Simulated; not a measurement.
# Si2Y, PBE: a self-consistent calculation at fixed positions

Program: an electronic-structure code (development build), plane waves with its own PAW datasets. The cell is a known structure type with other elements put in, then strained and with its atoms displaced. It was generated, and needn't be a real material.

## Input

Lengths are in Å, energies in eV and positions fractional. Keys for the starting density, mixing and convergence are left out.

```yaml
crystal:
  lattice:
    - [4.18945, -0.017073, -0.027117]
    - [-2.109511, 3.623629, 0.028725]
    - [-0.026053, 0.016826, 3.912237]
  atoms:
    - { symbol: Si, position: [0.296221, 0.660127, 0.512899] }
    - { symbol: Si, position: [0.707799, 0.365633, 0.503097] }
    - { symbol: "Y", position: [0.03292, 0.020503, 0.023555] }
kpoints:
  mp_grid: { grid: [5, 5, 5], shift: [0.0, 0.5, 0.0] }
magnetization:
  spin_polarized: false
scf:
  occupations: { method: fermi_dirac }
  lower_state_search: "off"
hamiltonian:
  pseudopotentials: { kind: paw }
  xc: pbe
basis:
  ecutwfc: 420
```

## Result

- Free energy: -5121.4898 eV per cell, -1707.1633 eV per atom (its zero depends on the PAW datasets)
- Energy extrapolated to zero smearing: -5121.4633 eV per cell
- Valence electrons: 19
- k-points at the start of the run: 63
- Spin: not polarised

Electrons near each atom are the smooth valence density's integral over a sphere (radii in Å: Si 1.40, Y 1.40). The spheres may overlap, only waves up to 11 Å⁻¹ are summed, and the values aren't ionic charges.

| Atom | Electrons |
|---|---|
| Si 1 | 3.59 |
| Si 2 | 3.58 |
| Y 3 | 8.90 |

Long-wave Fourier components of the smooth valence density, as its integral over the cell times exp(-iG·r), in electrons:

| h k l | d, Å | Re | Im |
|---|---|---|---|
| 0 0 1 | 3.912 | 2.91 | -0.82 |
| 1 -1 0 | 3.637 | 4.27 | -0.66 |
| 0 1 0 | 3.615 | 4.25 | -0.65 |
| 1 0 0 | 3.612 | 5.36 | -1.32 |
| 1 -1 -1 | 2.685 | 5.48 | 0.43 |
| 0 1 1 | 2.666 | 5.15 | -1.34 |
| 1 0 -1 | 2.663 | 4.73 | -0.25 |
| 1 0 1 | 2.644 | 4.48 | -1.56 |
| 0 1 -1 | 2.644 | 5.30 | 0.06 |
| 1 -1 1 | 2.643 | 5.12 | -0.97 |
| 1 -2 0 | 2.096 | 3.30 | 0.19 |
| 2 -1 0 | 2.095 | 3.13 | -0.86 |
| 1 1 0 | 2.082 | 3.06 | -1.03 |
| 0 0 2 | 1.956 | 2.55 | -0.76 |

This state isn't known to be the ground state.
